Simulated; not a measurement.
# Mg6Sb4, a composed functional: a self-consistent calculation at fixed positions

Program: an electronic-structure code (development build), plane waves with its own PAW datasets. The cell is strained, with displaced atoms. It was generated, and needn't be a real material.

## Input

Lengths are in Å, energies in eV and positions fractional. Keys for the starting density, mixing and convergence are left out.

```yaml
crystal:
  lattice:
    - [7.060418, 4.01562, -0.113456]
    - [-2.36793, 4.040661, 0.032186]
    - [4.599046, -0.020232, 7.523583]
  atoms:
    - { symbol: Mg, position: [0.346538, 0.338345, 0.6566] }
    - { symbol: Mg, position: [0.842072, 0.787954, 0.615372] }
    - { symbol: Mg, position: [0.131513, 0.140497, 0.372348] }
    - { symbol: Mg, position: [0.637767, 0.681062, 0.353689] }
    - { symbol: Sb, position: [0.024622, 0.609226, 0.201401] }
    - { symbol: Sb, position: [0.543082, 0.161593, 0.272652] }
    - { symbol: Sb, position: [0.539027, 0.8078, 0.719574] }
    - { symbol: Sb, position: [0.916116, 0.387576, 0.765873] }
    - { symbol: Mg, position: [0.973009, 0.074908, 0.026968] }
    - { symbol: Mg, position: [0.551362, 0.489504, 0.96817] }
kpoints:
  mp_grid: { grid: [3, 4, 3], shift: [0.0, 0.5, 0.5] }
magnetization:
  spin_polarized: false
scf:
  occupations: { method: fermi_dirac }
  lower_state_search: "off"
hamiltonian:
  pseudopotentials: { kind: paw }
  xc: { exchange: { rpbe: 0.53, slater: 0.47 }, correlation: lyp }
basis:
  ecutwfc: 420
```

## Result

- Free energy: -37012.2073 eV per cell, -3701.2207 eV per atom (its zero depends on the PAW datasets)
- Energy extrapolated to zero smearing: -37012.2009 eV per cell
- Valence electrons: 120
- k-points at the start of the run: 18
- Spin: not polarised

Electrons near each atom are the smooth valence density's integral over a sphere (radii in Å: Mg 1.40, Sb 1.40). The spheres may overlap, only waves up to 11 Å⁻¹ are summed, and the values aren't ionic charges.

| Atom | Electrons |
|---|---|
| Mg 1 | 8.79 |
| Mg 2 | 9.31 |
| Mg 3 | 8.76 |
| Mg 4 | 9.07 |
| Sb 5 | 13.23 |
| Sb 6 | 13.28 |
| Sb 7 | 13.41 |
| Sb 8 | 13.24 |
| Mg 9 | 8.74 |
| Mg 10 | 8.73 |

Long-wave Fourier components of the smooth valence density, as its integral over the cell times exp(-iG·r), in electrons:

| h k l | d, Å | Re | Im |
|---|---|---|---|
| 0 0 1 | 7.594 | -5.02 | 0.57 |
| 1 0 0 | 7.244 | -0.77 | 16.5 |
| 1 0 1 | 7.080 | 1.51 | -3.03 |
| 0 1 0 | 4.492 | -9.09 | -1.25 |
| 0 1 -1 | 4.458 | -2.01 | 2.74 |
| 1 0 -1 | 4.350 | 12.8 | 6.37 |
| 1 0 2 | 4.244 | 3.97 | -12.9 |
| 1 -1 1 | 4.079 | -29.5 | 5.04 |
| 2 0 1 | 4.060 | -15.7 | -6.97 |
| 1 1 0 | 4.034 | -18.3 | -7.03 |
| 0 0 2 | 3.797 | -29.2 | -4.18 |
| 1 -1 0 | 3.632 | 15.0 | 1.08 |
| 2 0 0 | 3.622 | 38.4 | -7.42 |
| 1 1 -1 | 3.566 | 7.11 | 0.99 |

This state isn't known to be the ground state.
